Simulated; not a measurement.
# Sr2MnO4, PBE +U: a self-consistent calculation at fixed positions

Program: an electronic-structure code (development build), plane waves with its own PAW datasets. The cell is strained, with displaced atoms. It was generated, and needn't be a real material.

## Input

Lengths are in Å, energies in eV and positions fractional. Keys for the starting density, mixing and convergence are left out.

```yaml
crystal:
  lattice:
    - [-0.011565, 3.706404, 1.7e-05]
    - [3.714299, -0.011565, -0.033408]
    - [1.906486, 1.847391, -6.136136]
  atoms:
    - { symbol: Sr, position: [0.355978, 0.346267, 0.271623] }
    - { symbol: Sr, position: [0.638181, 0.67405, 0.692881] }
    - { symbol: Mn, position: [0.005126, 0.984613, 0.993772] }
    - { symbol: O, position: [0.462572, 0.994486, 0.014743] }
    - { symbol: O, position: [0.984609, 0.490143, 0.000754] }
    - { symbol: O, position: [0.151805, 0.150246, 0.679153] }
    - { symbol: O, position: [0.820817, 0.857514, 0.328693] }
kpoints:
  mp_grid: { grid: [5, 5, 3], shift: [0.0, 0.5, 0.5] }
magnetization:
  spin_polarized: true
scf:
  occupations: { method: fermi_dirac }
hamiltonian:
  pseudopotentials: { kind: paw }
  xc: pbe
  hubbard:
    projectors: all-electron-ortho-atomic
    sites: [{ species: Mn, l: d, u: 6.2, j: 0.91 }]
basis:
  ecutwfc: 420
```

## Result

- Free energy: -13260.1002 eV per cell, -1894.3000 eV per atom (its zero depends on the PAW datasets)
- Energy extrapolated to zero smearing: -13260.0994 eV per cell
- Valence electrons: 59
- k-points at the start of the run: 38
- Spin: collinear
- Total spin moment of the cell: about 3.0 μB

Electrons near each atom are the smooth valence density's integral over a sphere (radii in Å: Sr 1.40, Mn 1.40, O 0.95). The spheres may overlap, only waves up to 11 Å⁻¹ are summed, and the values aren't ionic charges. The spin moments are the program's own, from other spheres that don't overlap.

| Atom | Electrons | Spin moment, μB |
|---|---|---|
| Sr 1 | 8.27 | 0.00 |
| Sr 2 | 8.25 | 0.00 |
| Mn 3 | 16.04 | 2.42 |
| O 4 | 5.85 | 0.04 |
| O 5 | 5.82 | 0.03 |
| O 6 | 5.68 | -0.02 |
| O 7 | 5.68 | -0.04 |

Eigenvalues of the Hubbard occupation matrices (spin up; spin down):

- Mn 3 3d: 0.45 0.53 0.99 1.00 1.00; 0.12 0.13 0.14 0.34 0.36

Long-wave Fourier components of the smooth valence density, as its integral over the cell times exp(-iG·r), in electrons:

| h k l | d, Å | Re | Im |
|---|---|---|---|
| 0 0 1 | 6.119 | 15.6 | -0.37 |
| 0 1 1 | 3.572 | 7.38 | 0.34 |
| 1 0 1 | 3.547 | 9.83 | -0.72 |
| 1 0 0 | 3.547 | 9.11 | -0.74 |
| 0 1 0 | 3.536 | 11.3 | 1.17 |
| 0 0 2 | 3.059 | 5.53 | -1.65 |
| 0 1 2 | 2.771 | 8.04 | 2.62 |
| 1 0 2 | 2.743 | 8.53 | 2.13 |
| 1 0 -1 | 2.743 | 8.81 | -3.30 |
| 0 1 -1 | 2.722 | 8.91 | -0.58 |
| 1 -1 0 | 2.632 | 17.0 | -0.66 |
| 1 1 1 | 2.615 | 17.1 | 0.41 |
| 1 -1 -1 | 2.429 | -3.83 | -3.32 |
| 1 1 2 | 2.416 | -3.95 | 0.12 |

This state isn't known to be the ground state.
